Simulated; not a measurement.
# K2Cu2S8Ho4, a composed functional: a self-consistent calculation at fixed positions

Program: an electronic-structure code (development build), plane waves with its own PAW datasets. The cell matches entry 1533263 of the Crystallography Open Database, at 0.973 times its volume per atom.

## Input

Lengths are in Å, energies in eV and positions fractional. Keys for the starting density, mixing and convergence are left out.

```yaml
crystal:
  lattice:
    - [1.95074647, 6.60503396, 0.0]
    - [1.95074647, -6.60503396, 0.0]
    - [0.0, 0.0, -13.52285711]
  atoms:
    - { symbol: K, position: [0.10995, 0.89005, 0.75] }
    - { symbol: K, position: [0.89005, 0.10995, 0.25] }
    - { symbol: Cu, position: [0.8373, 0.1627, 0.75] }
    - { symbol: Cu, position: [0.1627, 0.8373, 0.25] }
    - { symbol: S, position: [0.26409, 0.73591, 0.38983] }
    - { symbol: S, position: [0.73591, 0.26409, 0.88983] }
    - { symbol: S, position: [0.73591, 0.26409, 0.61017] }
    - { symbol: S, position: [0.26409, 0.73591, 0.11017] }
    - { symbol: Ho, position: [0.3659, 0.6341, 0.93681] }
    - { symbol: Ho, position: [0.6341, 0.3659, 0.43681] }
    - { symbol: Ho, position: [0.6341, 0.3659, 0.06319] }
    - { symbol: Ho, position: [0.3659, 0.6341, 0.56319] }
    - { symbol: S, position: [0.43255, 0.56745, 0.75] }
    - { symbol: S, position: [0.56745, 0.43255, 0.25] }
    - { symbol: S, position: [0.0, 0.0, 0.0] }
    - { symbol: S, position: [0.0, 0.0, 0.5] }
kpoints:
  mp_grid: { grid: [5, 5, 2], shift: [0.5, 0.5, 0.0] }
magnetization:
  spin_polarized: false
scf:
  occupations: { method: fermi_dirac, width: 0.0111 }
  lower_state_search: "off"
hamiltonian:
  pseudopotentials: { kind: paw }
  xc: { exchange: rpw86, correlation: none }
basis:
  ecutwfc: 420
```

## Result

- Free energy: -68624.6207 eV per cell, -4289.0388 eV per atom (its zero depends on the PAW datasets)
- Energy extrapolated to zero smearing: -68624.5886 eV per cell
- Valence electrons: 188
- k-points at the start of the run: 18
- Spin: not polarised

Electrons near each atom are the smooth valence density's integral over a sphere (radii in Å: K 1.40, Cu 1.40, S 1.32, Ho 1.40). The spheres may overlap, only waves up to 11 Å⁻¹ are summed, and the values aren't ionic charges.

| Atom | Electrons |
|---|---|
| K 1 | 7.86 |
| K 2 | 7.86 |
| Cu 3 | 18.79 |
| Cu 4 | 18.79 |
| S 5 | 5.51 |
| S 6 | 5.51 |
| S 7 | 5.51 |
| S 8 | 5.51 |
| Ho 9 | 18.97 |
| Ho 10 | 18.97 |
| Ho 11 | 18.97 |
| Ho 12 | 18.97 |
| S 13 | 5.52 |
| S 14 | 5.52 |
| S 15 | 5.43 |
| S 16 | 5.43 |

Long-wave Fourier components of the smooth valence density, as its integral over the cell times exp(-iG·r), in electrons:

| h k l | d, Å | Re | Im |
|---|---|---|---|
| 0 0 2 | 6.761 | 5.34 | 0.00 |
| 1 -1 0 | 6.605 | -25.0 | 0.00 |
| 1 -1 1 | 5.935 | -49.7 | 0.00 |
| 1 -1 -1 | 5.935 | 49.7 | 0.00 |
| 1 -1 2 | 4.725 | 7.11 | 0.00 |
| 1 -1 -2 | 4.725 | 7.11 | 0.00 |
| 0 1 0 | 3.742 | -15.7 | 0.00 |
| 1 0 0 | 3.742 | -15.7 | 0.00 |
| 1 -1 3 | 3.723 | -32.5 | 0.00 |
| 1 -1 -3 | 3.723 | 32.5 | 0.00 |
| 0 1 1 | 3.606 | 7.81 | 0.00 |
| 0 1 -1 | 3.606 | -7.81 | 0.00 |
| 1 0 1 | 3.606 | -7.81 | 0.00 |
| 1 0 -1 | 3.606 | 7.81 | 0.00 |

A later search on this cell and these settings reached a lower state, so the state above isn't the ground state.
